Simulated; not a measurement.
# FeNi, PBE with spin-orbit coupling: a self-consistent calculation at fixed positions

Program: an electronic-structure code (development build), plane waves with its own PAW datasets. The cell is a known structure type with other elements put in, at an estimated volume. It was generated, and needn't be a real material.

## Input

Lengths are in Å, energies in eV and positions fractional. Keys for the starting density, mixing and convergence are left out.

```yaml
crystal:
  lattice:
    - [2.44228505, 0.0, 0.0]
    - [-1.22114252, 2.11508089, 0.0]
    - [0.0, 0.0, 3.95650178]
  atoms:
    - { symbol: Fe, position: [0.333333333, 0.666666667, 0.25], spin: 3.53, spin_axis: [0.7224, -0.55156, -0.41704] }
    - { symbol: Ni, position: [0.666666667, 0.333333333, 0.75], spin: 1.77, spin_axis: [0.7052, 0.43842, -0.55721] }
kpoints:
  mp_grid: { grid: [8, 8, 5], shift: [0.0, 0.0, 0.0] }
magnetization:
  noncollinear: true
  spin_orbit: true
scf:
  occupations: { method: fermi_dirac, width: 0.0323 }
hamiltonian:
  pseudopotentials: { kind: paw_fr }
  xc: pbe
basis:
  ecutwfc: 420
```

## Result

The moments were held by a constraint that the input above leaves out: spin_locking {"lock_directions": true}.

- Free energy: -10320.4572 eV per cell, -5160.2286 eV per atom (its zero depends on the PAW datasets)
- Energy extrapolated to zero smearing: -10320.4526 eV per cell
- Valence electrons: 34
- k-points at the start of the run: 320
- Spin: spinor wavefunctions
- Total spin moment of the cell: about (2.0, -1.0, -1.2) μB

Electrons near each atom are the smooth valence density's integral over a sphere (radii in Å: Fe 1.40, Ni 1.38). The spheres may overlap, only waves up to 11 Å⁻¹ are summed, and the values aren't ionic charges. The spin moments are the program's own, under a smooth weight round each atom that overlaps its neighbours', so an atom can show some of a neighbour's spin and they needn't add up to the total.

| Atom | Electrons | Spin moment (x, y, z), μB |
|---|---|---|
| Fe 1 | 16.34 | 1.56, -1.19, -0.90 |
| Ni 2 | 18.26 | 0.43, 0.22, -0.33 |

Long-wave Fourier components of the smooth valence density, as the integral over the cell of the density times exp(-iG·r), in electrons:

| h k l | d, Å | Re | Im |
|---|---|---|---|
| 0 0 1 | 3.957 | 0.00 | 2.13 |
| 1 0 0 | 2.115 | -9.85 | 1.83 |
| 1 -1 0 | 2.115 | -9.85 | -1.83 |
| 0 1 0 | 2.115 | -9.85 | -1.83 |
| 0 0 2 | 1.978 | -18.6 | 0.00 |
| 1 0 1 | 1.865 | -15.2 | -1.02 |
| 1 0 -1 | 1.865 | 15.2 | 1.02 |
| 1 -1 1 | 1.865 | 15.2 | -1.02 |
| 1 -1 -1 | 1.865 | -15.2 | 1.02 |
| 0 1 1 | 1.865 | 15.2 | -1.02 |
| 0 1 -1 | 1.865 | -15.2 | 1.02 |
| 1 0 2 | 1.445 | 6.52 | -1.58 |
| 1 0 -2 | 1.445 | 6.52 | -1.58 |
| 1 -1 2 | 1.445 | 6.52 | 1.58 |
